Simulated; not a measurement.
# K2NaTlBr6, PBE: a self-consistent calculation at fixed positions

Program: an electronic-structure code (development build), plane waves with its own PAW datasets. The cell is a known structure type with other elements put in, at an estimated volume. It was generated, and needn't be a real material.

## Input

Lengths are in Å, energies in eV and positions fractional. Keys for the starting density, mixing and convergence are left out.

```yaml
crystal:
  lattice:
    - [0.0, 4.935582, 4.935582]
    - [4.935582, 0.0, 4.935582]
    - [4.935582, 4.935582, 0.0]
  atoms:
    - { symbol: K, position: [0.25, 0.25, 0.25] }
    - { symbol: K, position: [0.75, 0.75, 0.75] }
    - { symbol: Na, position: [0.5, 0.5, 0.5] }
    - { symbol: Tl, position: [0.0, 0.0, 0.0] }
    - { symbol: Br, position: [0.7775, 0.2225, 0.2225] }
    - { symbol: Br, position: [0.2225, 0.7775, 0.2225] }
    - { symbol: Br, position: [0.2225, 0.7775, 0.7775] }
    - { symbol: Br, position: [0.7775, 0.2225, 0.7775] }
    - { symbol: Br, position: [0.2225, 0.2225, 0.7775] }
    - { symbol: Br, position: [0.7775, 0.7775, 0.2225] }
kpoints:
  mp_grid: { grid: [3, 3, 3], shift: [0.0, 0.0, 0.0] }
magnetization:
  spin_polarized: false
scf:
  occupations: { method: fermi_dirac }
  lower_state_search: "off"
hamiltonian:
  pseudopotentials: { kind: paw }
  xc: pbe
basis:
  ecutwfc: 420
```

## Result

- Free energy: -32702.0082 eV per cell, -3270.2008 eV per atom (its zero depends on the PAW datasets)
- Energy extrapolated to zero smearing: -32702.0082 eV per cell
- Valence electrons: 82
- k-points at the start of the run: 4
- Spin: not polarised

Electrons near each atom are the smooth valence density's integral over a sphere (radii in Å: K 1.40, Na 1.40, Tl 1.40, Br 1.40). The spheres may overlap, only waves up to 11 Å⁻¹ are summed, and the values aren't ionic charges.

| Atom | Electrons |
|---|---|
| K 1 | 7.81 |
| K 2 | 7.81 |
| Na 3 | 8.44 |
| Tl 4 | 13.06 |
| Br 5 | 6.56 |
| Br 6 | 6.56 |
| Br 7 | 6.56 |
| Br 8 | 6.56 |
| Br 9 | 6.56 |
| Br 10 | 6.56 |

Long-wave Fourier components of the smooth valence density, as its integral over the cell times exp(-iG·r), in electrons:

| h k l | d, Å | Re | Im |
|---|---|---|---|
| 0 0 1 | 5.699 | 8.16 | 0.00 |
| 0 1 0 | 5.699 | 8.16 | 0.00 |
| 1 0 0 | 5.699 | 8.16 | 0.00 |
| 1 1 1 | 5.699 | 8.16 | 0.00 |
| 0 1 1 | 4.936 | 14.7 | 0.00 |
| 1 0 1 | 4.936 | 14.7 | 0.00 |
| 1 1 0 | 4.936 | 14.7 | 0.00 |
| 0 1 -1 | 3.490 | 19.7 | 0.00 |
| 1 0 -1 | 3.490 | 19.7 | 0.00 |
| 1 1 2 | 3.490 | 19.7 | 0.00 |
| 1 2 1 | 3.490 | 19.7 | 0.00 |
| 1 -1 0 | 3.490 | 19.7 | 0.00 |
| 2 1 1 | 3.490 | 19.7 | 0.00 |
| 0 1 2 | 2.976 | -0.67 | 0.00 |

This state isn't known to be the ground state.
